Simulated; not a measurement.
# Se2K3NaO7, BLYP: a self-consistent calculation at fixed positions

Program: an electronic-structure code (development build), plane waves with its own PAW datasets. The cell is a crystal's, with a point defect. It was generated, and needn't be a real material.

## Input

Lengths are in Å, energies in eV and positions fractional. Keys for the starting density, mixing and convergence are left out.

```yaml
crystal:
  lattice:
    - [5.91524, -0.016074, 0.012094]
    - [-2.97154, 5.085667, -0.032391]
    - [0.015464, -0.038898, 7.449609]
  atoms:
    - { symbol: Se, position: [0.333228, 0.662793, 0.270859] }
    - { symbol: Se, position: [0.669863, 0.340797, 0.733349] }
    - { symbol: K, position: [0.338301, 0.657201, 0.82498] }
    - { symbol: K, position: [0.656358, 0.319927, 0.176453] }
    - { symbol: K, position: [0.999639, 0.990754, 0.509957] }
    - { symbol: Na, position: [0.999122, 0.00035, 0.00157] }
    - { symbol: O, position: [0.337697, 0.675532, 0.485145] }
    - { symbol: O, position: [0.676466, 0.341679, 0.524369] }
    - { symbol: O, position: [0.173736, 0.3646, 0.196846] }
    - { symbol: O, position: [0.625047, 0.799535, 0.202974] }
    - { symbol: O, position: [0.174984, 0.806742, 0.203508] }
    - { symbol: O, position: [0.371902, 0.184379, 0.799716] }
    - { symbol: O, position: [0.815355, 0.624544, 0.813591] }
kpoints:
  mp_grid: { grid: [4, 4, 3], shift: [0.5, 0.0, 0.5] }
magnetization:
  spin_polarized: false
scf:
  occupations: { method: cold, width: 0.0135 }
  lower_state_search: "off"
hamiltonian:
  pseudopotentials: { kind: paw }
  xc: blyp
basis:
  ecutwfc: 420
```

## Result

- Free energy: -21064.1936 eV per cell, -1620.3226 eV per atom (its zero depends on the PAW datasets)
- Energy extrapolated to zero smearing: -21064.1936 eV per cell
- Valence electrons: 110
- k-points at the start of the run: 24
- Spin: not polarised

Electrons near each atom are the smooth valence density's integral over a sphere (radii in Å: Se 1.40, K 1.40, Na 1.40, O 0.95). The spheres may overlap, only waves up to 11 Å⁻¹ are summed, and the values aren't ionic charges.

| Atom | Electrons |
|---|---|
| Se 1 | 19.07 |
| Se 2 | 18.55 |
| K 3 | 7.83 |
| K 4 | 7.84 |
| K 5 | 7.81 |
| Na 6 | 8.31 |
| O 7 | 5.86 |
| O 8 | 5.93 |
| O 9 | 5.86 |
| O 10 | 5.90 |
| O 11 | 5.82 |
| O 12 | 5.89 |
| O 13 | 5.96 |

Long-wave Fourier components of the smooth valence density, as its integral over the cell times exp(-iG·r), in electrons:

| h k l | d, Å | Re | Im |
|---|---|---|---|
| 0 0 1 | 7.449 | 1.84 | -4.84 |
| 1 -1 0 | 5.123 | -5.45 | -4.58 |
| 1 0 0 | 5.099 | -11.7 | -4.39 |
| 0 1 0 | 5.077 | -13.5 | 5.28 |
| 1 -1 1 | 4.239 | 34.4 | 2.32 |
| 0 1 -1 | 4.216 | -15.2 | 2.74 |
| 1 0 -1 | 4.211 | 23.9 | 0.92 |
| 1 0 1 | 4.205 | -14.8 | -3.13 |
| 1 -1 -1 | 4.204 | -20.5 | -4.85 |
| 0 1 1 | 4.175 | 23.2 | -1.93 |
| 0 0 2 | 3.725 | -27.2 | -2.88 |
| 1 -1 2 | 3.025 | 12.1 | 3.69 |
| 0 1 -2 | 3.018 | 32.0 | 0.03 |
| 1 0 -2 | 3.010 | 12.3 | 5.33 |

This state isn't known to be the ground state.
